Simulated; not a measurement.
# TiAs, PBE: a self-consistent calculation at fixed positions

Program: an electronic-structure code (development build), plane waves with its own PAW datasets. The system is an isolated atom, molecule or cluster in a periodic box.

## Input

Lengths are in Å, energies in eV and positions fractional. Keys for the starting density, mixing and convergence are left out.

```yaml
crystal:
  lattice:
    - [13.04942, 0.0, 0.0]
    - [0.0, 12.23494, 0.0]
    - [0.0, 0.0, 9.937334]
  atoms:
    - { symbol: Ti, position: [0.269682, 0.721081, 0.860969] }
    - { symbol: As, position: [0.096812, 0.744441, 0.015702] }
kpoints:
  mp_grid: { grid: [1, 1, 1], shift: [0.0, 0.0, 0.0] }
magnetization:
  spin_polarized: false
scf:
  occupations: { method: methfessel_paxton, width: 0.0279 }
  lower_state_search: "off"
hamiltonian:
  pseudopotentials: { kind: paw }
  xc: pbe
basis:
  ecutwfc: 420
```

## Result

- Free energy: -7348.9829 eV per cell, -3674.4915 eV per atom (its zero depends on the PAW datasets)
- Energy extrapolated to zero smearing: -7348.9801 eV per cell
- Valence electrons: 27
- k-points at the start of the run: 1
- Spin: not polarised

Electrons near each atom are the smooth valence density's integral over a sphere (radii in Å: Ti 1.40, As 1.40). The spheres may overlap, only waves up to 11 Å⁻¹ are summed, and the values aren't ionic charges.

| Atom | Electrons |
|---|---|
| Ti 1 | 10.42 |
| As 2 | 13.61 |

Long-wave Fourier components of the smooth valence density, as its integral over the cell times exp(-iG·r), in electrons:

| h k l | d, Å | Re | Im |
|---|---|---|---|
| 1 0 0 | 13.049 | 10.9 | -19.7 |
| 0 1 0 | 12.235 | -2.54 | 25.9 |
| 0 0 1 | 9.937 | 21.7 | 6.97 |
| 1 1 0 | 8.925 | 18.7 | 12.8 |
| 1 -1 0 | 8.925 | -19.1 | -8.35 |
| 1 0 1 | 7.906 | 18.1 | -17.0 |
| 1 0 -1 | 7.906 | 3.56 | -13.0 |
| 0 1 1 | 7.714 | -8.35 | 19.4 |
| 0 1 -1 | 7.714 | 4.88 | 22.2 |
| 1 1 1 | 6.640 | 14.7 | 19.1 |
| 1 1 -1 | 6.640 | 13.5 | 4.83 |
| 1 -1 1 | 6.640 | -18.0 | -15.7 |
| 1 -1 -1 | 6.640 | -11.3 | -2.32 |
| 2 0 0 | 6.525 | -5.31 | -10.6 |

This state isn't known to be the ground state.
